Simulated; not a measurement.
# Cu2Cl4Ca4O4, LDA +U: a self-consistent calculation at fixed positions

Program: an electronic-structure code (development build), plane waves with its own PAW datasets. The cell is disordered. It was generated, and needn't be a real material.

## Input

Lengths are in Å, energies in eV and positions fractional. Keys for the starting density, mixing and convergence are left out.

```yaml
crystal:
  lattice:
    - [5.80864, -0.916065, -1.16025]
    - [-0.157194, 5.739595, 0.476526]
    - [1.291817, -0.549303, 6.545407]
  atoms:
    - { symbol: Cu, position: [0.084977, 0.458865, 0.700072], spin: 1.0 }
    - { symbol: Cu, position: [0.431199, 0.671148, 0.48131], spin: -1.0 }
    - { symbol: Cl, position: [0.424577, 0.808466, 0.849571] }
    - { symbol: Cl, position: [0.470029, 0.044765, 0.301683] }
    - { symbol: Cl, position: [0.038956, 0.609825, 0.372693] }
    - { symbol: Cl, position: [0.761634, 0.651907, 0.669795] }
    - { symbol: Ca, position: [0.307979, 0.399874, 0.120036] }
    - { symbol: Ca, position: [0.991601, 0.763489, 0.009537] }
    - { symbol: Ca, position: [0.741346, 0.198088, 0.979819] }
    - { symbol: Ca, position: [0.148838, 0.001597, 0.596303] }
    - { symbol: O, position: [0.912964, 0.269695, 0.424446] }
    - { symbol: O, position: [0.592948, 0.778978, 0.107031] }
    - { symbol: O, position: [0.725405, 0.470604, 0.269363] }
    - { symbol: O, position: [0.014136, 0.075473, 0.257925] }
kpoints:
  mp_grid: { grid: [3, 3, 3], shift: [0.0, 0.0, 0.0] }
magnetization:
  spin_polarized: true
scf:
  occupations: { method: fermi_dirac }
hamiltonian:
  pseudopotentials: { kind: paw }
  xc: lda
  hubbard:
    projectors: all-electron-ortho-atomic
    sites: [{ species: Cu, l: d, u_eff: 4.8 }]
basis:
  ecutwfc: 420
```

## Result

- Free energy: -26596.4754 eV per cell, -1899.7482 eV per atom (its zero depends on the PAW datasets)
- Energy extrapolated to zero smearing: -26596.3826 eV per cell
- Valence electrons: 130
- k-points at the start of the run: 14
- Spin: collinear
- Total spin moment of the cell: about -0.9 μB

Electrons near each atom are the smooth valence density's integral over a sphere (radii in Å: Cu 1.40, Cl 1.28, Ca 1.40, O 0.95). The spheres may overlap, only waves up to 11 Å⁻¹ are summed, and the values aren't ionic charges. The spin moments are the program's own, from other spheres that don't overlap.

| Atom | Electrons | Spin moment, μB |
|---|---|---|
| Cu 1 | 18.63 | -0.01 |
| Cu 2 | 18.48 | -0.01 |
| Cl 3 | 6.34 | -0.03 |
| Cl 4 | 6.27 | -0.03 |
| Cl 5 | 6.47 | -0.02 |
| Cl 6 | 6.33 | 0.00 |
| Ca 7 | 8.53 | 0.00 |
| Ca 8 | 8.62 | 0.00 |
| Ca 9 | 8.50 | 0.00 |
| Ca 10 | 8.58 | -0.01 |
| O 11 | 5.39 | -0.10 |
| O 12 | 5.49 | -0.29 |
| O 13 | 5.43 | -0.30 |
| O 14 | 5.46 | -0.01 |

Long-wave Fourier components of the smooth valence density, as its integral over the cell times exp(-iG·r), in electrons:

| h k l | d, Å | Re | Im |
|---|---|---|---|
| 0 0 1 | 6.694 | -14.2 | -3.02 |
| 1 0 0 | 5.879 | 8.83 | -10.3 |
| 0 1 0 | 5.651 | -20.6 | 15.0 |
| 1 -1 0 | 4.539 | -11.6 | 22.8 |
| 1 0 1 | 4.438 | 8.51 | 27.2 |
| 1 0 -1 | 4.397 | -8.60 | 0.11 |
| 0 1 -1 | 4.327 | 15.3 | 1.09 |
| 0 1 1 | 4.309 | 5.92 | -16.8 |
| 1 -1 1 | 3.776 | -3.63 | -21.6 |
| 1 -1 -1 | 3.739 | 8.25 | -0.59 |
| 1 1 0 | 3.728 | -0.21 | -13.3 |
| 0 0 2 | 3.347 | 4.59 | -8.93 |
| 1 1 1 | 3.261 | -7.39 | 8.83 |
| 1 1 -1 | 3.252 | -4.69 | 35.3 |

This state isn't known to be the ground state.
